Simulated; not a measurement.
# O2Pa2Br6, r2SCAN: a self-consistent calculation at fixed positions

Program: an electronic-structure code (development build), plane waves with its own PAW datasets. The cell is strained, with displaced atoms. It was generated, and needn't be a real material.

## Input

Lengths are in Å, energies in eV and positions fractional. Keys for the starting density, mixing and convergence are left out.

```yaml
crystal:
  lattice:
    - [0.071641, 3.935805, -0.099309]
    - [8.538409, -1.811415, 0.001518]
    - [3.848586, 0.288668, -9.068625]
  atoms:
    - { symbol: O, position: [0.730834, 0.459656, 0.582938] }
    - { symbol: O, position: [0.256838, 0.549081, 0.414882] }
    - { symbol: Pa, position: [0.208097, 0.388804, 0.685981] }
    - { symbol: Pa, position: [0.795588, 0.607959, 0.316139] }
    - { symbol: Br, position: [0.337515, 0.660919, 0.754466] }
    - { symbol: Br, position: [0.663486, 0.334455, 0.241956] }
    - { symbol: Br, position: [0.604994, 0.238468, 0.928343] }
    - { symbol: Br, position: [0.396878, 0.758351, 0.062598] }
    - { symbol: Br, position: [0.052006, 0.095519, 0.647746] }
    - { symbol: Br, position: [0.935276, 0.897524, 0.345324] }
kpoints:
  mp_grid: { grid: [5, 3, 2], shift: [0.5, 0.0, 0.0] }
magnetization:
  spin_polarized: false
scf:
  occupations: { method: fermi_dirac }
  lower_state_search: "off"
hamiltonian:
  pseudopotentials: { kind: paw }
  xc: r2scan
basis:
  ecutwfc: 500
```

## Result

- Free energy: -45226.8077 eV per cell, -4522.6808 eV per atom (its zero depends on the PAW datasets)
- Energy extrapolated to zero smearing: -45226.8075 eV per cell
- Valence electrons: 80
- k-points at the start of the run: 16
- Spin: not polarised

Electrons near each atom are the smooth valence density's integral over a sphere (radii in Å: O 0.95, Pa 1.40, Br 1.40). The spheres may overlap, only waves up to 11 Å⁻¹ are summed, and the values aren't ionic charges.

| Atom | Electrons |
|---|---|
| O 1 | 5.79 |
| O 2 | 5.79 |
| Pa 3 | 9.68 |
| Pa 4 | 9.70 |
| Br 5 | 6.10 |
| Br 6 | 6.09 |
| Br 7 | 6.09 |
| Br 8 | 6.07 |
| Br 9 | 6.09 |
| Br 10 | 6.13 |

Long-wave Fourier components of the smooth valence density, as its integral over the cell times exp(-iG·r), in electrons:

| h k l | d, Å | Re | Im |
|---|---|---|---|
| 0 0 1 | 9.039 | -14.3 | 0.15 |
| 0 1 0 | 7.873 | -23.3 | 0.28 |
| 0 1 1 | 7.609 | 25.0 | -0.18 |
| 0 1 -1 | 5.034 | -1.97 | -0.23 |
| 0 1 2 | 4.828 | -2.43 | 0.30 |
| 0 0 2 | 4.519 | -11.7 | 0.20 |
| 0 2 1 | 4.281 | -19.0 | 0.68 |
| 0 2 0 | 3.937 | 1.78 | -0.59 |
| 1 0 0 | 3.826 | -0.44 | 0.28 |
| 0 2 2 | 3.804 | 8.05 | -1.17 |
| 1 -1 0 | 3.801 | 2.01 | 0.04 |
| 1 0 1 | 3.721 | 2.39 | -0.62 |
| 1 -1 -1 | 3.565 | 1.97 | -0.20 |
| 1 -1 1 | 3.445 | -19.0 | 0.61 |

This state isn't known to be the ground state.
